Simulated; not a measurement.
# AuAg2Cl6, PBE: a self-consistent calculation at fixed positions

Program: an electronic-structure code (development build), plane waves with its own PAW datasets. The cell is a known structure type with other elements put in, then strained and with its atoms displaced. It was generated, and needn't be a real material.

## Input

Lengths are in Å, energies in eV and positions fractional. Keys for the starting density, mixing and convergence are left out.

```yaml
crystal:
  lattice:
    - [6.780954, 0.01833, -0.034419]
    - [-3.374603, 5.824879, -0.009765]
    - [-3.414388, 1.90909, 5.816087]
  atoms:
    - { symbol: Au, position: [0.50506, 0.507149, 0.483228] }
    - { symbol: Ag, position: [0.745698, 0.235516, 0.285406] }
    - { symbol: Ag, position: [0.224596, 0.745616, 0.700215] }
    - { symbol: Cl, position: [0.356202, 0.233385, 0.250807] }
    - { symbol: Cl, position: [0.739482, 0.844896, 0.263648] }
    - { symbol: Cl, position: [0.128273, 0.646415, 0.234355] }
    - { symbol: Cl, position: [0.610363, 0.730573, 0.715005] }
    - { symbol: Cl, position: [0.266224, 0.149082, 0.749754] }
    - { symbol: Cl, position: [0.848242, 0.360535, 0.748912] }
kpoints:
  mp_grid: { grid: [3, 3, 3], shift: [0.0, 0.0, 0.0] }
magnetization:
  spin_polarized: false
scf:
  occupations: { method: fermi_dirac }
  lower_state_search: "off"
hamiltonian:
  pseudopotentials: { kind: paw }
  xc: pbe
basis:
  ecutwfc: 420
```

## Result

- Free energy: -34809.4166 eV per cell, -3867.7130 eV per atom (its zero depends on the PAW datasets)
- Energy extrapolated to zero smearing: -34809.3239 eV per cell
- Valence electrons: 99
- k-points at the start of the run: 14
- Spin: not polarised

Electrons near each atom are the smooth valence density's integral over a sphere (radii in Å: Au 1.40, Ag 1.40, Cl 1.28). The spheres may overlap, only waves up to 11 Å⁻¹ are summed, and the values aren't ionic charges.

| Atom | Electrons |
|---|---|
| Au 1 | 17.75 |
| Ag 2 | 17.80 |
| Ag 3 | 17.78 |
| Cl 4 | 6.12 |
| Cl 5 | 6.17 |
| Cl 6 | 6.09 |
| Cl 7 | 6.17 |
| Cl 8 | 6.08 |
| Cl 9 | 6.14 |

Long-wave Fourier components of the smooth valence density, as its integral over the cell times exp(-iG·r), in electrons:

| h k l | d, Å | Re | Im |
|---|---|---|---|
| 0 0 1 | 5.808 | -26.3 | -2.19 |
| 1 -1 -1 | 5.552 | -11.6 | 0.52 |
| 0 1 0 | 5.547 | -15.7 | 1.03 |
| 1 0 0 | 5.546 | -15.5 | 0.40 |
| 1 0 -1 | 4.902 | -9.65 | -3.72 |
| 1 -1 0 | 4.847 | -11.2 | -2.31 |
| 0 1 1 | 4.827 | -9.37 | -4.55 |
| 0 1 -1 | 3.506 | 33.8 | -1.47 |
| 1 -1 -2 | 3.500 | 33.2 | -2.72 |
| 1 0 1 | 3.477 | 35.7 | 2.21 |
| 2 -1 -1 | 3.390 | 29.0 | -0.05 |
| 1 1 0 | 3.381 | 28.7 | 2.06 |
| 1 -2 -1 | 3.366 | 28.8 | -1.43 |
| 1 0 -2 | 3.015 | 1.07 | 2.65 |

This state isn't known to be the ground state.
